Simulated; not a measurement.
# LuS2Rb, a composed functional: a self-consistent calculation at fixed positions

Program: an electronic-structure code (development build), plane waves with its own PAW datasets. The cell is a slab in vacuum. It was generated, and needn't be a real material.

## Input

Lengths are in Å, energies in eV and positions fractional. Keys for the starting density, mixing and convergence are left out.

```yaml
crystal:
  lattice:
    - [8.167267, 0.0, 0.0]
    - [-0.009983, 4.061336, 0.0]
    - [0.0, 0.0, 16.115622]
  atoms:
    - { symbol: Lu, position: [0.598192, 0.838733, 0.159802] }
    - { symbol: S, position: [0.718696, 0.413193, 0.079246] }
    - { symbol: S, position: [0.320052, 0.860681, 0.058546] }
    - { symbol: Rb, position: [0.094377, 0.356221, 0.164599] }
kpoints:
  mp_grid: { grid: [3, 5, 1], shift: [0.0, 0.5, 0.0] }
magnetization:
  spin_polarized: false
scf:
  occupations: { method: fermi_dirac }
  lower_state_search: "off"
hamiltonian:
  pseudopotentials: { kind: paw }
  xc: { exchange: b88, correlation: pbe }
basis:
  ecutwfc: 420
```

## Result

- Free energy: -19860.3841 eV per cell, -4965.0960 eV per atom (its zero depends on the PAW datasets)
- Energy extrapolated to zero smearing: -19860.3314 eV per cell
- Valence electrons: 46
- k-points at the start of the run: 8
- Spin: not polarised

Electrons near each atom are the smooth valence density's integral over a sphere (radii in Å: Lu 1.40, S 1.32, Rb 1.40). The spheres may overlap, only waves up to 11 Å⁻¹ are summed, and the values aren't ionic charges.

| Atom | Electrons |
|---|---|
| Lu 1 | 22.85 |
| S 2 | 5.30 |
| S 3 | 5.07 |
| Rb 4 | 7.46 |

Long-wave Fourier components of the smooth valence density, as the integral over the cell of the density times exp(-iG·r), in electrons:

| h k l | d, Å | Re | Im |
|---|---|---|---|
| 0 0 1 | 16.116 | 28.5 | -32.8 |
| 1 0 0 | 8.167 | -16.0 | 9.44 |
| 0 0 2 | 8.058 | -6.27 | -36.3 |
| 1 0 1 | 7.285 | -1.65 | 16.7 |
| 1 0 -1 | 7.285 | -18.2 | -6.75 |
| 1 0 2 | 5.736 | 11.7 | 9.15 |
| 1 0 -2 | 5.736 | -6.41 | -17.6 |
| 0 0 3 | 5.372 | -25.8 | -12.3 |
| 1 0 3 | 4.488 | 12.8 | -5.23 |
| 1 0 -3 | 4.488 | 8.52 | -14.3 |
| 2 0 0 | 4.084 | 2.38 | -22.3 |
| 0 1 0 | 4.061 | 6.00 | 13.2 |
| 0 0 4 | 4.029 | -17.3 | 12.6 |
| 2 0 1 | 3.958 | -20.4 | -15.5 |

This state isn't known to be the ground state.
